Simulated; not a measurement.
# LiAl2O6Br, PBE: a self-consistent calculation at fixed positions

Program: an electronic-structure code (development build), plane waves with its own PAW datasets. The cell is a known structure type with other elements put in, then strained and with its atoms displaced. It was generated, and needn't be a real material.

## Input

Lengths are in Å, energies in eV and positions fractional. Keys for the starting density, mixing and convergence are left out.

```yaml
crystal:
  lattice:
    - [5.120967, -0.078453, -0.006395]
    - [-2.628426, 4.518304, -0.002011]
    - [-0.008974, -0.008439, 7.045583]
  atoms:
    - { symbol: Li, position: [0.006257, 0.984285, 0.947719] }
    - { symbol: Al, position: [0.346006, 0.703846, 0.024505] }
    - { symbol: Al, position: [0.64806, 0.319547, 0.016725] }
    - { symbol: O, position: [0.966462, 0.641393, 0.100081] }
    - { symbol: O, position: [0.3325, 0.398719, 0.151145] }
    - { symbol: O, position: [0.637096, 0.022486, 0.133596] }
    - { symbol: O, position: [0.389388, 0.028012, 0.863471] }
    - { symbol: O, position: [0.604806, 0.638997, 0.869806] }
    - { symbol: O, position: [0.044638, 0.415108, 0.856049] }
    - { symbol: Br, position: [0.963575, 0.959429, 0.502106] }
kpoints:
  mp_grid: { grid: [4, 4, 3], shift: [0.0, 0.5, 0.5] }
magnetization:
  spin_polarized: false
scf:
  occupations: { method: fermi_dirac }
  lower_state_search: "off"
hamiltonian:
  pseudopotentials: { kind: paw }
  xc: pbe
basis:
  ecutwfc: 420
```

## Result

- Free energy: -7462.0428 eV per cell, -746.2043 eV per atom (its zero depends on the PAW datasets)
- Energy extrapolated to zero smearing: -7461.8149 eV per cell
- Valence electrons: 52
- k-points at the start of the run: 24
- Spin: not polarised

Electrons near each atom are the smooth valence density's integral over a sphere (radii in Å: Li 1.40, Al 1.40, O 0.95, Br 1.40). The spheres may overlap, only waves up to 11 Å⁻¹ are summed, and the values aren't ionic charges.

| Atom | Electrons |
|---|---|
| Li 1 | 3.38 |
| Al 2 | 4.48 |
| Al 3 | 4.25 |
| O 4 | 5.64 |
| O 5 | 5.50 |
| O 6 | 5.70 |
| O 7 | 5.61 |
| O 8 | 5.48 |
| O 9 | 5.41 |
| Br 10 | 5.62 |

Long-wave Fourier components of the smooth valence density, as its integral over the cell times exp(-iG·r), in electrons:

| h k l | d, Å | Re | Im |
|---|---|---|---|
| 0 0 1 | 7.046 | 23.7 | 1.10 |
| 1 -1 0 | 4.504 | 1.85 | 1.28 |
| 0 1 0 | 4.478 | 0.76 | 2.10 |
| 1 0 0 | 4.387 | 0.99 | -0.18 |
| 1 -1 -1 | 3.796 | -6.43 | 0.29 |
| 1 -1 1 | 3.793 | -4.58 | -0.33 |
| 0 1 -1 | 3.783 | -4.66 | 0.45 |
| 0 1 1 | 3.775 | -6.31 | 0.97 |
| 1 0 -1 | 3.730 | -5.88 | -1.30 |
| 1 0 1 | 3.718 | -3.48 | -0.62 |
| 0 0 2 | 3.523 | 3.98 | 0.94 |
| 1 -1 -2 | 2.776 | 2.37 | -3.67 |
| 1 -1 2 | 2.773 | 3.17 | -1.44 |
| 0 1 -2 | 2.772 | 4.07 | 2.41 |

This state isn't known to be the ground state.
